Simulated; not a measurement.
# Re2B2, PBEsol: a self-consistent calculation at fixed positions

Program: an electronic-structure code (development build), plane waves with its own PAW datasets. The cell is a known structure type with other elements put in, at an estimated volume. It was generated, and needn't be a real material.

## Input

Lengths are in Å, energies in eV and positions fractional. Keys for the starting density, mixing and convergence are left out.

```yaml
crystal:
  lattice:
    - [3.11950517, 0.0, 0.0]
    - [1.55975208, -4.10087078, 0.0]
    - [0.0, 0.0, -3.02953496]
  atoms:
    - { symbol: Re, position: [0.1475, 0.705, 0.75] }
    - { symbol: Re, position: [0.8525, 0.295, 0.25] }
    - { symbol: B, position: [0.43757, 0.12486, 0.75] }
    - { symbol: B, position: [0.56243, 0.87514, 0.25] }
kpoints:
  mp_grid: { grid: [6, 5, 6], shift: [0.5, 0.5, 0.0] }
magnetization:
  spin_polarized: false
scf:
  occupations: { method: fermi_dirac, width: 0.0674 }
  lower_state_search: "off"
hamiltonian:
  pseudopotentials: { kind: paw }
  xc: pbesol
basis:
  ecutwfc: 420
```

## Result

- Free energy: -21780.0398 eV per cell, -5445.0100 eV per atom (its zero depends on the PAW datasets)
- Energy extrapolated to zero smearing: -21780.0201 eV per cell
- Valence electrons: 36
- k-points at the start of the run: 60
- Spin: not polarised

Electrons near each atom are the smooth valence density's integral over a sphere (radii in Å: Re 1.40, B 1.15). The spheres may overlap, only waves up to 11 Å⁻¹ are summed, and the values aren't ionic charges.

| Atom | Electrons |
|---|---|
| Re 1 | 14.21 |
| Re 2 | 14.21 |
| B 3 | 3.49 |
| B 4 | 3.49 |

Long-wave Fourier components of the smooth valence density, as its integral over the cell times exp(-iG·r), in electrons:

| h k l | d, Å | Re | Im |
|---|---|---|---|
| 0 1 0 | 4.101 | -3.19 | 0.00 |
| 1 0 0 | 2.916 | 7.16 | 0.00 |
| 1 1 0 | 2.916 | 7.16 | 0.00 |
| 0 1 1 | 2.437 | -10.8 | 0.00 |
| 0 1 -1 | 2.437 | 10.8 | 0.00 |
| 1 0 1 | 2.101 | 8.42 | 0.00 |
| 1 0 -1 | 2.101 | -8.42 | 0.00 |
| 1 1 1 | 2.101 | -8.42 | 0.00 |
| 1 1 -1 | 2.101 | 8.42 | 0.00 |
| 1 2 0 | 2.056 | -9.34 | 0.00 |
| 1 -1 0 | 2.056 | -9.33 | 0.00 |
| 0 2 0 | 2.050 | -7.97 | 0.00 |
| 1 2 1 | 1.701 | -2.65 | 0.00 |
| 1 2 -1 | 1.701 | 2.65 | 0.00 |

This state isn't known to be the ground state.
